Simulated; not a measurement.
# Sr4Pd2O6, r2SCAN +U: a self-consistent calculation at fixed positions

Program: an electronic-structure code (development build), plane waves with its own PAW datasets. The cell is a slab in vacuum. It was generated, and needn't be a real material.

## Input

Lengths are in Å, energies in eV and positions fractional. Keys for the starting density, mixing and convergence are left out.

```yaml
crystal:
  lattice:
    - [3.924616, 0.0, 0.0]
    - [0.05172, -3.516048, 0.0]
    - [0.0, 0.0, 19.861357]
  atoms:
    - { symbol: Sr, position: [0.762546, 0.759316, 0.255059] }
    - { symbol: Sr, position: [0.255484, 0.289114, 0.580715] }
    - { symbol: Sr, position: [0.745947, 0.754011, 0.068817] }
    - { symbol: Sr, position: [0.244337, 0.289039, 0.390247] }
    - { symbol: Pd, position: [0.249996, 0.259319, 0.160145] }
    - { symbol: Pd, position: [0.756303, 0.796661, 0.483654] }
    - { symbol: O, position: [0.73613, 0.263036, 0.162031] }
    - { symbol: O, position: [0.253681, 0.790566, 0.482779] }
    - { symbol: O, position: [0.27805, 0.248422, 0.056452] }
    - { symbol: O, position: [0.759273, 0.762889, 0.384301] }
    - { symbol: O, position: [0.267365, 0.260399, 0.264388] }
    - { symbol: O, position: [0.754878, 0.805668, 0.586519] }
kpoints:
  mp_grid: { grid: [5, 5, 1], shift: [0.0, 0.0, 0.0] }
magnetization:
  spin_polarized: false
scf:
  occupations: { method: gaussian, width: 0.0386 }
  lower_state_search: "off"
hamiltonian:
  pseudopotentials: { kind: paw }
  xc: r2scan
  hubbard:
    projectors: all-electron-ortho-atomic
    sites: [{ species: Pd, l: d, u_eff: 1.74 }]
basis:
  ecutwfc: 500
```

## Result

- Free energy: -31612.6083 eV per cell, -2634.3840 eV per atom (its zero depends on the PAW datasets)
- Energy extrapolated to zero smearing: -31612.6083 eV per cell
- Valence electrons: 112
- k-points at the start of the run: 13
- Spin: not polarised

Electrons near each atom are the smooth valence density's integral over a sphere (radii in Å: Sr 1.40, Pd 1.40, O 0.95). The spheres may overlap, only waves up to 11 Å⁻¹ are summed, and the values aren't ionic charges.

| Atom | Electrons |
|---|---|
| Sr 1 | 8.12 |
| Sr 2 | 8.06 |
| Sr 3 | 8.09 |
| Sr 4 | 8.14 |
| Pd 5 | 17.77 |
| Pd 6 | 17.85 |
| O 7 | 5.81 |
| O 8 | 5.79 |
| O 9 | 5.62 |
| O 10 | 5.70 |
| O 11 | 5.66 |
| O 12 | 5.64 |

Eigenvalues of the Hubbard occupation matrices (for one spin):

- Pd 5 4d: 0.49 0.94 0.99 0.99 0.99
- Pd 6 4d: 0.48 0.94 0.99 0.99 0.99

Long-wave Fourier components of the smooth valence density, as its integral over the cell times exp(-iG·r), in electrons:

| h k l | d, Å | Re | Im |
|---|---|---|---|
| 0 0 1 | 19.861 | -23.1 | -46.9 |
| 0 0 2 | 9.931 | 18.2 | -23.4 |
| 0 0 3 | 6.620 | -28.3 | -6.46 |
| 0 0 4 | 4.965 | -0.46 | 1.73 |
| 0 0 5 | 3.972 | 2.49 | -2.67 |
| 1 0 0 | 3.924 | -0.71 | 0.06 |
| 1 0 1 | 3.850 | -6.94 | -10.3 |
| 1 0 -1 | 3.850 | 3.03 | -11.2 |
| 1 0 2 | 3.650 | -7.11 | 10.9 |
| 1 0 -2 | 3.650 | 7.01 | 7.65 |
| 0 1 0 | 3.516 | 3.44 | -0.66 |
| 0 1 1 | 3.462 | -16.9 | -23.5 |
| 0 1 -1 | 3.462 | 7.14 | -25.9 |
| 1 0 3 | 3.376 | 0.94 | -0.32 |

This state isn't known to be the ground state.
